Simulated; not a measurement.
# ClBi2O4Yb, r2SCAN +U: a self-consistent calculation at fixed positions

Program: an electronic-structure code (development build), plane waves with its own PAW datasets. The cell is strained, with displaced atoms. It was generated, and needn't be a real material.

## Input

Lengths are in Å, energies in eV and positions fractional. Keys for the starting density, mixing and convergence are left out.

```yaml
crystal:
  lattice:
    - [3.798841, -0.040149, -0.046404]
    - [-0.040149, 3.93963, -0.00486]
    - [-0.107379, -0.011247, 8.93101]
  atoms:
    - { symbol: Cl, position: [0.007511, 0.009699, 0.490157] }
    - { symbol: Bi, position: [0.480105, 0.4561, 0.691387] }
    - { symbol: Bi, position: [0.56194, 0.48959, 0.25946] }
    - { symbol: O, position: [0.456423, 0.032649, 0.843271] }
    - { symbol: O, position: [0.059264, 0.537679, 0.856626] }
    - { symbol: O, position: [0.448014, 0.033479, 0.176804] }
    - { symbol: O, position: [0.047204, 0.462416, 0.161117] }
    - { symbol: Yb, position: [0.975086, 0.021784, 0.009126] }
kpoints:
  mp_grid: { grid: [5, 5, 2], shift: [0.0, 0.5, 0.5] }
magnetization:
  spin_polarized: true
scf:
  occupations: { method: fermi_dirac }
hamiltonian:
  pseudopotentials: { kind: paw }
  xc: r2scan
  hubbard:
    projectors: all-electron-ortho-atomic
    sites: [{ species: Yb, l: f, u_eff: 3.76 }]
basis:
  ecutwfc: 500
```

## Result

- Free energy: -41989.2003 eV per cell, -5248.6500 eV per atom (its zero depends on the PAW datasets)
- Energy extrapolated to zero smearing: -41989.1997 eV per cell
- Valence electrons: 85
- k-points at the start of the run: 25
- Spin: collinear
- Total spin moment of the cell: about 1.0 μB

Electrons near each atom are the smooth valence density's integral over a sphere (radii in Å: Cl 1.28, Bi 1.40, O 0.95, Yb 1.40). The spheres may overlap, only waves up to 11 Å⁻¹ are summed, and the values aren't ionic charges. The spin moments are the program's own, from other spheres that don't overlap.

| Atom | Electrons | Spin moment, μB |
|---|---|---|
| Cl 1 | 6.21 | 0.00 |
| Bi 2 | 12.60 | 0.00 |
| Bi 3 | 13.07 | 0.00 |
| O 4 | 5.66 | 0.02 |
| O 5 | 5.63 | 0.02 |
| O 6 | 5.81 | 0.01 |
| O 7 | 5.83 | 0.01 |
| Yb 8 | 21.88 | 0.95 |

Eigenvalues of the Hubbard occupation matrices (spin up; spin down):

- Yb 8 4f: 1.00 1.00 1.00 1.00 1.00 1.00 1.00; 0.07 1.00 1.00 1.00 1.00 1.00 1.00

Long-wave Fourier components of the smooth valence density, as its integral over the cell times exp(-iG·r), in electrons:

| h k l | d, Å | Re | Im |
|---|---|---|---|
| 0 0 1 | 8.929 | 22.9 | -3.29 |
| 0 0 2 | 4.465 | -2.95 | -6.20 |
| 0 1 0 | 3.939 | 3.97 | -8.23 |
| 1 0 0 | 3.797 | 4.20 | -1.28 |
| 0 1 -1 | 3.608 | 16.9 | -1.87 |
| 0 1 1 | 3.600 | 16.1 | -2.56 |
| 1 0 -1 | 3.526 | 13.2 | 1.18 |
| 1 0 1 | 3.464 | 22.0 | -1.64 |
| 0 0 3 | 2.976 | 3.38 | 3.99 |
| 0 1 -2 | 2.958 | 34.4 | -2.11 |
| 0 1 2 | 2.950 | 27.4 | 3.51 |
| 1 0 -2 | 2.928 | 33.4 | 0.00 |
| 1 0 2 | 2.858 | 32.1 | 4.67 |
| 1 -1 0 | 2.763 | 16.0 | -1.11 |

This state isn't known to be the ground state.
